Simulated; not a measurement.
# ScCo3B2, PBE: a self-consistent calculation at fixed positions

Program: an electronic-structure code (development build), plane waves with its own PAW datasets. The cell is strained, with displaced atoms. It was generated, and needn't be a real material.

## Input

Lengths are in Å, energies in eV and positions fractional. Keys for the starting density, mixing and convergence are left out.

```yaml
crystal:
  lattice:
    - [4.917554, -0.006335, -0.013591]
    - [-2.464263, 4.093821, -0.061926]
    - [-0.008276, -0.048319, 2.985253]
  atoms:
    - { symbol: Sc, position: [0.955414, 0.996118, 0.998861] }
    - { symbol: Co, position: [0.50711, 0.016168, 0.489246] }
    - { symbol: Co, position: [0.447303, 0.479384, 0.517579] }
    - { symbol: Co, position: [0.006931, 0.492451, 0.467999] }
    - { symbol: B, position: [0.288659, 0.647482, 0.020412] }
    - { symbol: B, position: [0.66773, 0.336067, 0.981921] }
kpoints:
  mp_grid: { grid: [4, 5, 6], shift: [0.5, 0.0, 0.5] }
magnetization:
  spin_polarized: false
scf:
  occupations: { method: fermi_dirac }
  lower_state_search: "off"
hamiltonian:
  pseudopotentials: { kind: paw }
  xc: pbe
basis:
  ecutwfc: 420
```

## Result

- Free energy: -17828.5011 eV per cell, -2971.4169 eV per atom (its zero depends on the PAW datasets)
- Energy extrapolated to zero smearing: -17828.4393 eV per cell
- Valence electrons: 68
- k-points at the start of the run: 60
- Spin: not polarised

Electrons near each atom are the smooth valence density's integral over a sphere (radii in Å: Sc 1.40, Co 1.39, B 1.15). The spheres may overlap, only waves up to 11 Å⁻¹ are summed, and the values aren't ionic charges.

| Atom | Electrons |
|---|---|
| Sc 1 | 9.77 |
| Co 2 | 17.61 |
| Co 3 | 17.54 |
| Co 4 | 17.89 |
| B 5 | 3.41 |
| B 6 | 3.17 |

Long-wave Fourier components of the smooth valence density, as its integral over the cell times exp(-iG·r), in electrons:

| h k l | d, Å | Re | Im |
|---|---|---|---|
| 1 -1 0 | 4.219 | -9.18 | 5.28 |
| 1 0 0 | 4.209 | -7.42 | -2.67 |
| 0 1 0 | 4.089 | -8.56 | -3.93 |
| 0 0 1 | 2.984 | -28.4 | -1.98 |
| 1 0 -1 | 2.460 | 15.0 | 7.64 |
| 2 -1 0 | 2.459 | -3.36 | -0.96 |
| 1 -1 1 | 2.450 | 15.3 | 2.93 |
| 0 1 -1 | 2.449 | 14.8 | 2.84 |
| 1 -1 -1 | 2.422 | 14.9 | -5.63 |
| 1 0 1 | 2.410 | 14.9 | 2.23 |
| 1 -2 0 | 2.387 | -4.32 | -2.88 |
| 1 1 0 | 2.381 | -5.59 | 8.32 |
| 0 1 1 | 2.373 | 14.8 | 3.43 |
| 2 -2 0 | 2.110 | 32.2 | 5.30 |

This state isn't known to be the ground state.
